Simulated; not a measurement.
# Zr2Be4, r2SCAN: a self-consistent calculation at fixed positions

Program: an electronic-structure code (development build), plane waves with its own PAW datasets. The cell is a known structure type with other elements put in, at an estimated volume. It was generated, and needn't be a real material.

## Input

Lengths are in Å, energies in eV and positions fractional. Keys for the starting density, mixing and convergence are left out.

```yaml
crystal:
  lattice:
    - [0.0, 3.329701, 3.329701]
    - [3.329701, 0.0, 3.329701]
    - [3.329701, 3.329701, 0.0]
  atoms:
    - { symbol: Zr, position: [0.0, 0.0, 0.0] }
    - { symbol: Zr, position: [0.25, 0.25, 0.25] }
    - { symbol: Be, position: [0.625, 0.625, 0.625] }
    - { symbol: Be, position: [0.125, 0.625, 0.625] }
    - { symbol: Be, position: [0.625, 0.625, 0.125] }
    - { symbol: Be, position: [0.625, 0.125, 0.625] }
kpoints:
  mp_grid: { grid: [5, 5, 5], shift: [0.0, 0.0, 0.0] }
magnetization:
  spin_polarized: false
scf:
  occupations: { method: cold, width: 0.0122 }
  lower_state_search: "off"
hamiltonian:
  pseudopotentials: { kind: paw }
  xc: r2scan
basis:
  ecutwfc: 500
```

## Result

- Free energy: -8763.9485 eV per cell, -1460.6581 eV per atom (its zero depends on the PAW datasets)
- Energy extrapolated to zero smearing: -8763.9485 eV per cell
- Valence electrons: 32
- k-points at the start of the run: 10
- Spin: not polarised

Electrons near each atom are the smooth valence density's integral over a sphere (radii in Å: Zr 1.40, Be 1.31). The spheres may overlap, only waves up to 11 Å⁻¹ are summed, and the values aren't ionic charges.

| Atom | Electrons |
|---|---|
| Zr 1 | 10.30 |
| Zr 2 | 10.30 |
| Be 3 | 2.14 |
| Be 4 | 2.14 |
| Be 5 | 2.14 |
| Be 6 | 2.14 |

Long-wave Fourier components of the smooth valence density, as the integral over the cell of the density times exp(-iG·r), in electrons:

| h k l | d, Å | Re | Im |
|---|---|---|---|
| 0 0 1 | 3.845 | 6.16 | -6.16 |
| 0 1 0 | 3.845 | 6.16 | -6.16 |
| 1 0 0 | 3.845 | 6.16 | -6.16 |
| 1 1 1 | 3.845 | 6.16 | 6.16 |
| 0 1 -1 | 2.354 | 8.37 | 0.00 |
| 1 0 -1 | 2.354 | 8.37 | 0.00 |
| 1 1 2 | 2.354 | 8.37 | 0.00 |
| 1 2 1 | 2.354 | 8.37 | 0.00 |
| 1 -1 0 | 2.354 | 8.37 | 0.00 |
| 2 1 1 | 2.354 | 8.37 | 0.00 |
| 1 1 -1 | 2.008 | 3.29 | -3.29 |
| 1 2 0 | 2.008 | 3.29 | 3.29 |
| 2 1 0 | 2.008 | 3.29 | 3.29 |
| 2 2 1 | 2.008 | 3.29 | -3.29 |

This state isn't known to be the ground state.
